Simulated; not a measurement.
# Se4Cr3, r2SCAN: a self-consistent calculation at fixed positions

Program: an electronic-structure code (development build), plane waves with its own PAW datasets. The cell is a slab in vacuum. It was generated, and needn't be a real material.

## Input

Lengths are in Å, energies in eV and positions fractional. Keys for the starting density, mixing and convergence are left out.

```yaml
crystal:
  lattice:
    - [3.532552, 0.0, 0.0]
    - [-1.769195, -6.431192, 0.0]
    - [0.0, 0.0, 21.04593219]
  atoms:
    - { symbol: Se, position: [0.941857, 0.910216, 0.58295497] }
    - { symbol: Se, position: [0.680959, 0.359704, 0.59612148] }
    - { symbol: Cr, position: [0.735812, 0.465897, 0.40387852], spin: -3.0 }
    - { symbol: Cr, position: [0.146793, 0.220132, 0.51670943], spin: -3.0 }
    - { symbol: Se, position: [0.533685, 0.092688, 0.45089816] }
    - { symbol: Se, position: [0.283464, 0.582868, 0.46906928] }
    - { symbol: Cr, position: [0.314234, 0.626203, 0.58960137], spin: 3.0 }
kpoints:
  mp_grid: { grid: [5, 3, 1], shift: [0.0, 0.5, 0.0] }
magnetization:
  spin_polarized: true
scf:
  occupations: { method: fermi_dirac }
hamiltonian:
  pseudopotentials: { kind: paw }
  xc: r2scan
efield:
  axis: 3
  dipole_correction: true
basis:
  ecutwfc: 500
```

## Result

- Free energy: -32063.0574 eV per cell, -4580.4368 eV per atom (its zero depends on the PAW datasets)
- Energy extrapolated to zero smearing: -32063.0112 eV per cell
- Valence electrons: 106
- k-points at the start of the run: 8
- Spin: collinear
- Total spin moment of the cell: about -10.0 μB

Electrons near each atom are the smooth valence density's integral over a sphere (radii in Å: Se 1.40, Cr 1.40). The spheres may overlap, only waves up to 11 Å⁻¹ are summed, and the values aren't ionic charges. The spin moments are the program's own, from other spheres that don't overlap.

| Atom | Electrons | Spin moment, μB |
|---|---|---|
| Se 1 | 15.10 | 0.20 |
| Se 2 | 15.21 | 0.10 |
| Cr 3 | 13.14 | -3.38 |
| Cr 4 | 13.50 | -2.67 |
| Se 5 | 15.17 | 0.17 |
| Se 6 | 15.29 | 0.18 |
| Cr 7 | 13.22 | -3.15 |

Long-wave Fourier components of the smooth valence density, as its integral over the cell times exp(-iG·r), in electrons:

| h k l | d, Å | Re | Im |
|---|---|---|---|
| 0 0 1 | 21.046 | -94.4 | 10.0 |
| 0 0 2 | 10.523 | 63.8 | -15.4 |
| 0 0 3 | 7.015 | -25.5 | 13.4 |
| 0 1 0 | 6.431 | -16.0 | -10.4 |
| 0 1 1 | 6.150 | 9.29 | 12.0 |
| 0 1 -1 | 6.150 | 16.2 | 7.78 |
| 0 1 2 | 5.487 | 1.27 | -12.3 |
| 0 1 -2 | 5.487 | -10.5 | -5.12 |
| 0 0 4 | 5.261 | -8.25 | -4.61 |
| 0 1 3 | 4.741 | -11.2 | 11.6 |
| 0 1 -3 | 4.741 | 1.82 | 3.37 |
| 0 0 5 | 4.209 | 28.3 | -7.76 |
| 0 1 4 | 4.072 | 16.0 | -10.4 |
| 0 1 -4 | 4.072 | 6.03 | -3.06 |

This state isn't known to be the ground state.
